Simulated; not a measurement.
# ZnAu, r2SCAN: a self-consistent calculation at fixed positions

Program: an electronic-structure code (development build), plane waves with its own PAW datasets. The cell is strained, with displaced atoms. It was generated, and needn't be a real material.

## Input

Lengths are in Å, energies in eV and positions fractional. Keys for the starting density, mixing and convergence are left out.

```yaml
crystal:
  lattice:
    - [3.245251, 0.015677, 5.0e-05]
    - [0.015677, 3.227954, 0.026253]
    - [5.0e-05, 0.026253, 3.230781]
  atoms:
    - { symbol: Zn, position: [0.590847, 0.533918, 0.574189] }
    - { symbol: Au, position: [0.035528, 0.070411, 0.969604] }
kpoints:
  mp_grid: { grid: [6, 6, 6], shift: [0.0, 0.0, 0.5] }
magnetization:
  spin_polarized: false
scf:
  occupations: { method: fermi_dirac }
  lower_state_search: "off"
hamiltonian:
  pseudopotentials: { kind: paw }
  xc: r2scan
basis:
  ecutwfc: 500
```

## Result

- Free energy: -16489.3337 eV per cell, -8244.6669 eV per atom (its zero depends on the PAW datasets)
- Energy extrapolated to zero smearing: -16489.3237 eV per cell
- Valence electrons: 31
- k-points at the start of the run: 108
- Spin: not polarised

Electrons near each atom are the smooth valence density's integral over a sphere (radii in Å: Zn 1.40, Au 1.40). The spheres may overlap, only waves up to 11 Å⁻¹ are summed, and the values aren't ionic charges.

| Atom | Electrons |
|---|---|
| Zn 1 | 11.29 |
| Au 2 | 17.91 |

Long-wave Fourier components of the smooth valence density, as its integral over the cell times exp(-iG·r), in electrons:

| h k l | d, Å | Re | Im |
|---|---|---|---|
| 1 0 0 | 3.245 | 4.84 | 2.00 |
| 0 0 1 | 3.231 | 4.43 | 6.36 |
| 0 1 0 | 3.228 | 2.71 | -3.51 |
| 0 1 1 | 2.302 | 14.0 | -6.64 |
| 1 1 0 | 2.300 | 11.9 | -10.4 |
| 1 0 -1 | 2.290 | 15.0 | -4.22 |
| 1 0 1 | 2.289 | 12.2 | -6.37 |
| 1 -1 0 | 2.277 | 15.0 | -0.60 |
| 0 1 -1 | 2.265 | 13.7 | -3.28 |
| 1 1 1 | 1.884 | 3.73 | 2.90 |
| 1 -1 -1 | 1.871 | 0.23 | -0.48 |
| 1 1 -1 | 1.863 | -1.68 | -2.82 |
| 1 -1 1 | 1.851 | 1.55 | 6.87 |
| 2 0 0 | 1.623 | 6.39 | -6.83 |

This state isn't known to be the ground state.
